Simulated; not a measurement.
# P2Cu2Th, PBEsol +U with spin-orbit coupling: a self-consistent calculation at fixed positions

Program: an electronic-structure code (development build), plane waves with its own PAW datasets. The cell matches entry 8103563 of the Crystallography Open Database, at 1.047 times its volume per atom.

## Input

Lengths are in Å, energies in eV and positions fractional. Keys for the starting density, mixing and convergence are left out.

```yaml
crystal:
  lattice:
    - [2.04512, 3.542252, 0.0]
    - [-2.04512, 3.542252, 0.0]
    - [0.0, 0.0, 6.568959]
  atoms:
    - { symbol: P, position: [0.3333, 0.3334, 0.2645] }
    - { symbol: P, position: [0.6667, 0.6666, 0.7355] }
    - { symbol: Cu, position: [0.3333, 0.3334, 0.637], spin: 1, spin_axis: [0.0, 0.0, 1.0] }
    - { symbol: Cu, position: [0.6667, 0.6666, 0.363], spin: 1, spin_axis: [0.0, 0.0, 1.0] }
    - { symbol: Th, position: [0.0, 0.0, 0.0] }
kpoints:
  mp_grid: { grid: [5, 5, 3], shift: [0.0, 0.0, 0.5] }
magnetization:
  noncollinear: true
  spin_orbit: true
scf:
  occupations: { method: fermi_dirac }
hamiltonian:
  pseudopotentials: { kind: paw_fr }
  xc: pbesol
  hubbard:
    projectors: all-electron-ortho-atomic
    sites: [{ species: Cu, l: d, u_eff: 5.5 }]
basis:
  ecutwfc: 420
```

## Result

- Free energy: -27788.5765 eV per cell, -5557.7153 eV per atom (its zero depends on the PAW datasets)
- Energy extrapolated to zero smearing: -27788.5737 eV per cell
- Valence electrons: 60
- k-points at the start of the run: 24
- Spin: spinor wavefunctions, with every site's spin moment under 0.01 μB

Electrons near each atom are the smooth valence density's integral over a sphere (radii in Å: P 1.39, Cu 1.40, Th 1.40). The spheres may overlap, only waves up to 11 Å⁻¹ are summed, and the values aren't ionic charges.

| Atom | Electrons |
|---|---|
| P 1 | 4.68 |
| P 2 | 4.68 |
| Cu 3 | 18.62 |
| Cu 4 | 18.62 |
| Th 5 | 8.50 |

Eigenvalues of the Hubbard occupation matrices (spin and orbital together):

- Cu 3 3d: 0.97 0.97 0.98 0.98 0.98 0.98 0.99 0.99 0.99 0.99
- Cu 4 3d: 0.97 0.97 0.98 0.98 0.98 0.98 0.99 0.99 0.99 0.99

Long-wave Fourier components of the smooth valence density, as its integral over the cell times exp(-iG·r), in electrons:

| h k l | d, Å | Re | Im |
|---|---|---|---|
| 0 0 1 | 6.569 | -14.8 | 0.00 |
| 1 0 0 | 3.542 | -12.9 | 0.00 |
| 1 1 0 | 3.542 | -12.9 | 0.00 |
| 0 1 0 | 3.542 | -12.9 | 0.00 |
| 0 0 2 | 3.284 | -4.27 | 0.00 |
| 1 0 1 | 3.118 | 30.0 | 0.00 |
| 1 0 -1 | 3.118 | -2.29 | 0.00 |
| 1 1 1 | 3.118 | -2.29 | 0.00 |
| 1 1 -1 | 3.118 | 30.0 | 0.00 |
| 0 1 1 | 3.118 | 30.0 | 0.00 |
| 0 1 -1 | 3.118 | -2.28 | 0.00 |
| 1 0 2 | 2.409 | -16.9 | 0.00 |
| 1 0 -2 | 2.409 | 27.2 | 0.00 |
| 1 1 2 | 2.409 | 27.2 | 0.00 |

This state isn't known to be the ground state.
